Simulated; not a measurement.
# CuLi2O2, r2SCAN with spin-orbit coupling: a self-consistent calculation at fixed positions

Program: an electronic-structure code (development build), plane waves with its own PAW datasets. The cell is a known structure type with other elements put in, then strained and with its atoms displaced. It was generated, and needn't be a real material.

## Input

Lengths are in Å, energies in eV and positions fractional. Keys for the starting density, mixing and convergence are left out.

```yaml
crystal:
  lattice:
    - [0.007124, 2.977322, 0.024469]
    - [3.854854, 0.008956, 0.037907]
    - [1.883585, 1.454671, -4.757329]
  atoms:
    - { symbol: Cu, position: [0.000362, 0.998083, 9.2e-05], spin: 1, spin_axis: [0.00239, 0.99996, 0.00822] }
    - { symbol: Li, position: [0.266294, 0.270224, 0.469168] }
    - { symbol: Li, position: [0.731091, 0.740864, 0.519581] }
    - { symbol: O, position: [0.639651, 0.138861, 0.718673] }
    - { symbol: O, position: [0.351449, 0.844131, 0.293425] }
kpoints:
  mp_grid: { grid: [6, 5, 4], shift: [0.0, 0.0, 0.5] }
magnetization:
  noncollinear: true
  spin_orbit: true
scf:
  occupations: { method: fermi_dirac }
hamiltonian:
  pseudopotentials: { kind: paw_fr }
  xc: r2scan
basis:
  ecutwfc: 500
```

## Result

- Free energy: -8179.0867 eV per cell, -1635.8173 eV per atom (its zero depends on the PAW datasets)
- Energy extrapolated to zero smearing: -8179.0865 eV per cell
- Valence electrons: 37
- k-points at the start of the run: 120
- Spin: spinor wavefunctions
- Total spin moment of the cell: about (0.0, 1.0, 0.0) μB

Electrons near each atom are the smooth valence density's integral over a sphere (radii in Å: Cu 1.40, Li 1.40, O 0.95). The spheres may overlap, only waves up to 11 Å⁻¹ are summed, and the values aren't ionic charges. The spin moments are the program's own, under a smooth weight round each atom that overlaps its neighbours', so an atom can show some of a neighbour's spin and they needn't add up to the total.

| Atom | Electrons | Spin moment (x, y, z), μB |
|---|---|---|
| Cu 1 | 18.66 | 0.00, 0.63, 0.01 |
| Li 2 | 3.66 | 0.00, 0.04, 0.00 |
| Li 3 | 3.89 | 0.00, 0.04, 0.00 |
| O 4 | 5.70 | 0.00, 0.23, 0.00 |
| O 5 | 5.71 | 0.00, 0.21, 0.00 |

Long-wave Fourier components of the smooth valence density, as the integral over the cell of the density times exp(-iG·r), in electrons:

| h k l | d, Å | Re | Im |
|---|---|---|---|
| 0 0 1 | 4.787 | 9.56 | -0.07 |
| 0 1 0 | 3.600 | 21.2 | 0.54 |
| 0 1 1 | 3.551 | 21.5 | 0.26 |
| 1 0 0 | 2.856 | 8.27 | -0.19 |
| 1 0 1 | 2.830 | 8.45 | 0.01 |
| 0 1 -1 | 2.482 | 6.77 | -0.55 |
| 0 1 2 | 2.435 | 6.80 | 0.32 |
| 0 0 2 | 2.394 | 9.39 | 0.73 |
| 1 1 1 | 2.361 | 8.69 | -0.18 |
| 1 -1 0 | 2.351 | 8.68 | 0.15 |
| 1 0 -1 | 2.195 | 19.3 | 0.37 |
| 1 0 2 | 2.160 | 18.8 | -0.29 |
| 1 1 0 | 2.139 | 10.6 | 0.34 |
| 1 -1 -1 | 2.111 | 10.2 | -0.17 |

This state isn't known to be the ground state.
